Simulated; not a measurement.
# La3Ni2N3B2, r2SCAN +U: a self-consistent calculation at fixed positions

Program: an electronic-structure code (development build), plane waves with its own PAW datasets. The cell is strained, with displaced atoms. It was generated, and needn't be a real material.

## Input

Lengths are in Å, energies in eV and positions fractional. Keys for the starting density, mixing and convergence are left out.

```yaml
crystal:
  lattice:
    - [0.024726, 3.679089, -0.067033]
    - [3.610645, 0.024726, -0.026494]
    - [1.890723, 2.036701, -10.435844]
  atoms:
    - { symbol: La, position: [0.372901, 0.367639, 0.259822] }
    - { symbol: La, position: [0.629045, 0.628065, 0.742308] }
    - { symbol: Ni, position: [0.256441, 0.751375, 0.496304], spin: 2.0 }
    - { symbol: Ni, position: [0.747446, 0.253554, 0.500898], spin: -2.0 }
    - { symbol: "N", position: [0.116982, 0.120494, 0.752298] }
    - { symbol: "N", position: [0.873568, 0.872874, 0.247813] }
    - { symbol: La, position: [0.996444, 0.996993, 0.002197] }
    - { symbol: "N", position: [0.503881, 0.496622, 0.002435] }
    - { symbol: B, position: [0.184301, 0.194432, 0.612186] }
    - { symbol: B, position: [0.808236, 0.808393, 0.388552] }
kpoints:
  mp_grid: { grid: [5, 5, 2], shift: [0.0, 0.0, 0.5] }
magnetization:
  spin_polarized: true
scf:
  occupations: { method: fermi_dirac }
hamiltonian:
  pseudopotentials: { kind: paw }
  xc: r2scan
  hubbard:
    projectors: all-electron-ortho-atomic
    sites:
      - { species: Ni, l: d, u_eff: 2.09 }
      - { species: "N", l: p, u_eff: 0.0 }
    v: [{ species: [Ni, "N"], l: [d, p], v: 1.45, r_cut: 3.722 }]
basis:
  ecutwfc: 500
```

## Result

- Free energy: -31961.3103 eV per cell, -3196.1310 eV per atom (its zero depends on the PAW datasets)
- Energy extrapolated to zero smearing: -31961.2348 eV per cell
- Valence electrons: 90
- k-points at the start of the run: 25
- Spin: collinear
- Total spin moment of the cell: about -0.2 μB

Electrons near each atom are the smooth valence density's integral over a sphere (radii in Å: La 1.40, Ni 1.38, N 1.02, B 1.15). The spheres may overlap, only waves up to 11 Å⁻¹ are summed, and the values aren't ionic charges. The spin moments are the program's own, from other spheres that don't overlap.

| Atom | Electrons | Spin moment, μB |
|---|---|---|
| La 1 | 8.35 | 0.00 |
| La 2 | 8.35 | 0.00 |
| Ni 3 | 18.10 | -0.12 |
| Ni 4 | 18.10 | -0.12 |
| N 5 | 5.09 | 0.00 |
| N 6 | 5.09 | 0.00 |
| La 7 | 8.33 | 0.00 |
| N 8 | 4.79 | 0.00 |
| B 9 | 3.40 | 0.00 |
| B 10 | 3.41 | 0.00 |

Long-wave Fourier components of the smooth valence density, as its integral over the cell times exp(-iG·r), in electrons:

| h k l | d, Å | Re | Im |
|---|---|---|---|
| 0 0 1 | 10.383 | -25.5 | -0.51 |
| 0 0 2 | 5.192 | 21.6 | 0.43 |
| 1 0 1 | 3.643 | 1.04 | 0.49 |
| 1 0 0 | 3.599 | 0.10 | 0.48 |
| 0 1 1 | 3.565 | 1.36 | 0.05 |
| 0 1 0 | 3.548 | 0.67 | 0.03 |
| 0 0 3 | 3.461 | -17.1 | -1.21 |
| 1 0 2 | 3.297 | 0.25 | -0.16 |
| 0 1 2 | 3.220 | -1.01 | -0.07 |
| 1 0 -1 | 3.200 | 1.17 | -0.05 |
| 0 1 -1 | 3.183 | -0.25 | 0.06 |
| 1 0 3 | 2.804 | 1.61 | -0.05 |
| 0 1 3 | 2.744 | 3.10 | -0.15 |
| 0 1 -2 | 2.706 | 2.15 | -0.04 |

This state isn't known to be the ground state.
